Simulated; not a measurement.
# O5Co2Nd2, r2SCAN: a self-consistent calculation at fixed positions

Program: an electronic-structure code (development build), plane waves with its own PAW datasets. The cell is a crystal's, with a point defect. It was generated, and needn't be a real material.

## Input

Lengths are in Å, energies in eV and positions fractional. Keys for the starting density, mixing and convergence are left out.

```yaml
crystal:
  lattice:
    - [7.706519, -0.175806, 0.231228]
    - [-0.087903, 3.891555, -0.028669]
    - [0.115614, -0.028669, 3.683268]
  atoms:
    - { symbol: O, position: [0.772926, 0.49173, 0.030995] }
    - { symbol: O, position: [0.988647, 0.553875, 0.523215] }
    - { symbol: O, position: [0.501592, 0.568868, 0.469506] }
    - { symbol: O, position: [0.292169, 0.994723, 0.540569] }
    - { symbol: O, position: [0.764255, 0.950564, 0.468635] }
    - { symbol: Co, position: [0.265695, 0.529875, 0.426888] }
    - { symbol: Co, position: [0.764288, 0.474575, 0.504432] }
    - { symbol: Nd, position: [0.001878, 0.005765, 0.987093] }
    - { symbol: Nd, position: [0.510132, 0.972312, 0.064634] }
kpoints:
  mp_grid: { grid: [3, 5, 5], shift: [0.0, 0.5, 0.5] }
magnetization:
  spin_polarized: false
scf:
  occupations: { method: fermi_dirac }
  lower_state_search: standard
hamiltonian:
  pseudopotentials: { kind: paw }
  xc: r2scan
basis:
  ecutwfc: 500
```

## Result

- Free energy: -27796.5852 eV per cell, -3088.5095 eV per atom (its zero depends on the PAW datasets)
- Energy extrapolated to zero smearing: -27796.1734 eV per cell
- Valence electrons: 92
- k-points at the start of the run: 38
- Spin: not polarised

Electrons near each atom are the smooth valence density's integral over a sphere (radii in Å: O 0.95, Co 1.39, Nd 1.40). The spheres may overlap, only waves up to 11 Å⁻¹ are summed, and the values aren't ionic charges.

| Atom | Electrons |
|---|---|
| O 1 | 5.80 |
| O 2 | 5.76 |
| O 3 | 5.76 |
| O 4 | 5.70 |
| O 5 | 5.74 |
| Co 6 | 17.20 |
| Co 7 | 18.31 |
| Nd 8 | 11.42 |
| Nd 9 | 11.54 |

Long-wave Fourier components of the smooth valence density, as its integral over the cell times exp(-iG·r), in electrons:

| h k l | d, Å | Re | Im |
|---|---|---|---|
| 1 0 0 | 7.690 | -0.32 | 6.98 |
| 0 1 0 | 3.888 | -15.2 | 6.94 |
| 2 0 0 | 3.845 | -14.6 | 9.55 |
| 0 0 1 | 3.678 | -24.9 | -9.22 |
| 1 -1 0 | 3.534 | -4.86 | -2.32 |
| 1 1 0 | 3.409 | 1.82 | -7.11 |
| 1 0 1 | 3.399 | -0.98 | 8.44 |
| 1 0 -1 | 3.242 | 5.00 | -2.08 |
| 2 -1 0 | 2.797 | 24.1 | -6.69 |
| 2 0 1 | 2.742 | 29.0 | -3.56 |
| 0 1 -1 | 2.690 | 26.4 | -8.46 |
| 2 1 0 | 2.675 | 22.4 | -1.65 |
| 0 1 1 | 2.655 | 29.6 | 0.28 |
| 1 -1 1 | 2.601 | 10.7 | -0.56 |

This state isn't known to be the ground state.
